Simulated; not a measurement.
# Ga4Ge4Li4, a composed functional: a self-consistent calculation at fixed positions

Program: an electronic-structure code (development build), plane waves with its own PAW datasets. The cell is strained, with displaced atoms. It was generated, and needn't be a real material.

## Input

Lengths are in Å, energies in eV and positions fractional. Keys for the starting density, mixing and convergence are left out.

```yaml
crystal:
  lattice:
    - [6.1003, 3.567134, -0.053981]
    - [-2.063613, 3.619407, 0.041061]
    - [-0.077206, 0.032457, 6.753695]
  atoms:
    - { symbol: Ga, position: [0.171128, 0.506769, 0.080952] }
    - { symbol: Ga, position: [0.688272, 0.011908, 0.067304] }
    - { symbol: Ga, position: [0.329428, 0.027691, 0.552929] }
    - { symbol: Ga, position: [0.830143, 0.540056, 0.562376] }
    - { symbol: Ge, position: [0.16334, 0.435173, 0.45766] }
    - { symbol: Ge, position: [0.663887, 0.98884, 0.456907] }
    - { symbol: Ge, position: [0.348109, 0.009135, 0.943779] }
    - { symbol: Ge, position: [0.840092, 0.516121, 0.925006] }
    - { symbol: Li, position: [0.017142, 0.997447, 0.244248] }
    - { symbol: Li, position: [0.493901, 0.48194, 0.256193] }
    - { symbol: Li, position: [0.002712, 0.022729, 0.740112] }
    - { symbol: Li, position: [0.490418, 0.534864, 0.736363] }
kpoints:
  mp_grid: { grid: [3, 4, 3], shift: [0.5, 0.5, 0.5] }
magnetization:
  spin_polarized: false
scf:
  occupations: { method: fermi_dirac, width: 0.0462 }
  lower_state_search: "off"
hamiltonian:
  pseudopotentials: { kind: paw }
  xc: { exchange: pbe, correlation: none }
basis:
  ecutwfc: 420
```

## Result

- Free energy: -32788.8320 eV per cell, -2732.4027 eV per atom (its zero depends on the PAW datasets)
- Energy extrapolated to zero smearing: -32788.8313 eV per cell
- Valence electrons: 120
- k-points at the start of the run: 18
- Spin: not polarised

Electrons near each atom are the smooth valence density's integral over a sphere (radii in Å: Ga 1.40, Ge 1.40, Li 1.40). The spheres may overlap, only waves up to 11 Å⁻¹ are summed, and the values aren't ionic charges.

| Atom | Electrons |
|---|---|
| Ga 1 | 12.23 |
| Ga 2 | 12.21 |
| Ga 3 | 12.45 |
| Ga 4 | 12.33 |
| Ge 5 | 13.33 |
| Ge 6 | 13.18 |
| Ge 7 | 13.08 |
| Ge 8 | 13.19 |
| Li 9 | 2.80 |
| Li 10 | 2.72 |
| Li 11 | 2.77 |
| Li 12 | 2.76 |

Long-wave Fourier components of the smooth valence density, as the integral over the cell of the density times exp(-iG·r), in electrons:

| h k l | d, Å | Re | Im |
|---|---|---|---|
| 1 0 0 | 7.066 | 0.70 | 0.31 |
| 0 0 1 | 6.752 | -2.57 | 1.20 |
| 1 0 -1 | 4.919 | 2.65 | 0.89 |
| 1 0 1 | 4.845 | -2.11 | 0.92 |
| 0 1 0 | 4.165 | 1.12 | -2.81 |
| 1 1 0 | 3.606 | -40.6 | 1.06 |
| 0 1 1 | 3.577 | -2.10 | 1.67 |
| 1 -1 0 | 3.571 | -24.0 | 0.35 |
| 2 0 0 | 3.533 | -33.1 | 2.21 |
| 0 1 -1 | 3.514 | 1.98 | 3.85 |
| 0 0 2 | 3.376 | 50.0 | -3.13 |
| 1 1 1 | 3.193 | 30.6 | -1.63 |
| 1 -1 -1 | 3.189 | -31.3 | -2.61 |
| 1 1 -1 | 3.168 | -16.6 | 3.36 |

This state isn't known to be the ground state.
